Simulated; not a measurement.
# NaBa2ReO6, r2SCAN: a self-consistent calculation at fixed positions

Program: an electronic-structure code (development build), plane waves with its own PAW datasets. The cell is strained, with displaced atoms. It was generated, and needn't be a real material. It carries a charge of -2 e.

## Input

Lengths are in Å, energies in eV and positions fractional. Keys for the starting density, mixing and convergence are left out.

```yaml
crystal:
  lattice:
    - [-0.046602, 3.998487, 4.024554]
    - [4.063097, -0.056934, 4.034886]
    - [4.07443, 4.020152, -0.068267]
  atoms:
    - { symbol: Na, position: [0.484505, 0.515441, 0.486612] }
    - { symbol: Ba, position: [0.248125, 0.251076, 0.260179] }
    - { symbol: Ba, position: [0.752889, 0.754057, 0.732143] }
    - { symbol: Re, position: [0.015313, 0.994222, 0.997976] }
    - { symbol: O, position: [0.763844, 0.217896, 0.249467] }
    - { symbol: O, position: [0.216664, 0.758278, 0.240523] }
    - { symbol: O, position: [0.238607, 0.785253, 0.748234] }
    - { symbol: O, position: [0.758705, 0.230017, 0.793857] }
    - { symbol: O, position: [0.216944, 0.210991, 0.789227] }
    - { symbol: O, position: [0.774492, 0.767767, 0.223769] }
kpoints:
  mp_grid: { grid: [4, 4, 4], shift: [0.5, 0.0, 0.5] }
magnetization:
  spin_polarized: false
scf:
  occupations: { method: fermi_dirac, width: 0.0104 }
  lower_state_search: "off"
hamiltonian:
  pseudopotentials: { kind: paw }
  xc: r2scan
total_charge: -2
basis:
  ecutwfc: 500
```

## Result

- Free energy: -27693.5331 eV per cell, -2769.3533 eV per atom (its zero depends on the PAW datasets)
- Energy extrapolated to zero smearing: -27693.5318 eV per cell
- Valence electrons: 82
- k-points at the start of the run: 32
- Spin: not polarised

Electrons near each atom are the smooth valence density's integral over a sphere (radii in Å: Na 1.40, Ba 1.40, Re 1.40, O 0.95). The spheres may overlap, only waves up to 11 Å⁻¹ are summed, and the values aren't ionic charges.

| Atom | Electrons |
|---|---|
| Na 1 | 8.92 |
| Ba 2 | 7.50 |
| Ba 3 | 7.50 |
| Re 4 | 15.99 |
| O 5 | 5.81 |
| O 6 | 5.92 |
| O 7 | 5.85 |
| O 8 | 5.85 |
| O 9 | 6.00 |
| O 10 | 5.84 |

Long-wave Fourier components of the smooth valence density, as the integral over the cell of the density times exp(-iG·r), in electrons:

| h k l | d, Å | Re | Im |
|---|---|---|---|
| 0 0 1 | 4.732 | 6.46 | -0.90 |
| 0 1 0 | 4.715 | 8.87 | 1.32 |
| 1 0 0 | 4.698 | 7.92 | -1.53 |
| 1 1 1 | 4.627 | 9.55 | -0.99 |
| 0 1 1 | 4.092 | 17.8 | -0.12 |
| 1 1 0 | 4.063 | 18.4 | -0.31 |
| 1 0 1 | 4.037 | 18.1 | 0.41 |
| 1 0 -1 | 2.904 | 12.4 | 0.29 |
| 0 1 -1 | 2.892 | 12.6 | -3.56 |
| 1 -1 0 | 2.887 | 12.2 | -0.42 |
| 1 2 1 | 2.863 | 12.5 | -0.69 |
| 1 1 2 | 2.861 | 12.1 | 1.99 |
| 2 1 1 | 2.836 | 12.3 | -1.44 |
| 1 -1 -1 | 2.474 | -0.24 | -1.55 |

This state isn't known to be the ground state.
